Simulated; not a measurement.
# Ge2Ti2Gd2, BLYP: a self-consistent calculation at fixed positions

Program: an electronic-structure code (development build), plane waves with its own PAW datasets. The cell is a crystal's, with a point defect. It was generated, and needn't be a real material.

## Input

Lengths are in Å, energies in eV and positions fractional. Keys for the starting density, mixing and convergence are left out.

```yaml
crystal:
  lattice:
    - [4.153794, -0.004789, -0.002865]
    - [-0.004789, 4.188081, -0.01769]
    - [-0.005462, -0.033727, 7.927291]
  atoms:
    - { symbol: Ge, position: [0.753974, 0.248467, 0.998519] }
    - { symbol: Ti, position: [0.267468, 0.775136, 0.997923] }
    - { symbol: Ge, position: [0.258341, 0.242576, 0.22101] }
    - { symbol: Ti, position: [0.770865, 0.770956, 0.778262] }
    - { symbol: Gd, position: [0.248347, 0.263307, 0.668178] }
    - { symbol: Gd, position: [0.768123, 0.73224, 0.346842] }
kpoints:
  mp_grid: { grid: [4, 4, 3], shift: [0.0, 0.0, 0.5] }
magnetization:
  spin_polarized: false
scf:
  occupations: { method: fermi_dirac }
  lower_state_search: "off"
hamiltonian:
  pseudopotentials: { kind: paw }
  xc: blyp
basis:
  ecutwfc: 420
```

## Result

- Free energy: -32317.2715 eV per cell, -5386.2119 eV per atom (its zero depends on the PAW datasets)
- Energy extrapolated to zero smearing: -32316.8532 eV per cell
- Valence electrons: 88
- k-points at the start of the run: 26
- Spin: not polarised

Electrons near each atom are the smooth valence density's integral over a sphere (radii in Å: Ge 1.40, Ti 1.40, Gd 1.40). The spheres may overlap, only waves up to 11 Å⁻¹ are summed, and the values aren't ionic charges.

| Atom | Electrons |
|---|---|
| Ge 1 | 13.08 |
| Ti 2 | 10.89 |
| Ge 3 | 13.11 |
| Ti 4 | 10.98 |
| Gd 5 | 15.90 |
| Gd 6 | 15.86 |

Long-wave Fourier components of the smooth valence density, as its integral over the cell times exp(-iG·r), in electrons:

| h k l | d, Å | Re | Im |
|---|---|---|---|
| 0 0 1 | 7.927 | 11.1 | -0.92 |
| 0 1 0 | 4.188 | 0.71 | -4.73 |
| 1 0 0 | 4.154 | 1.53 | -0.16 |
| 0 0 2 | 3.963 | -9.99 | 0.66 |
| 0 1 -1 | 3.716 | 1.30 | -4.68 |
| 0 1 1 | 3.690 | 4.77 | -2.93 |
| 1 0 -1 | 3.681 | -3.23 | 0.36 |
| 1 0 1 | 3.677 | 0.37 | 1.59 |
| 1 -1 0 | 2.953 | 20.4 | -2.34 |
| 1 1 0 | 2.946 | -20.7 | 0.63 |
| 0 1 -2 | 2.891 | 24.9 | 1.62 |
| 1 0 -2 | 2.869 | 22.5 | 5.21 |
| 0 1 2 | 2.867 | -23.1 | 1.37 |
| 1 0 2 | 2.865 | -25.3 | 8.17 |

This state isn't known to be the ground state.
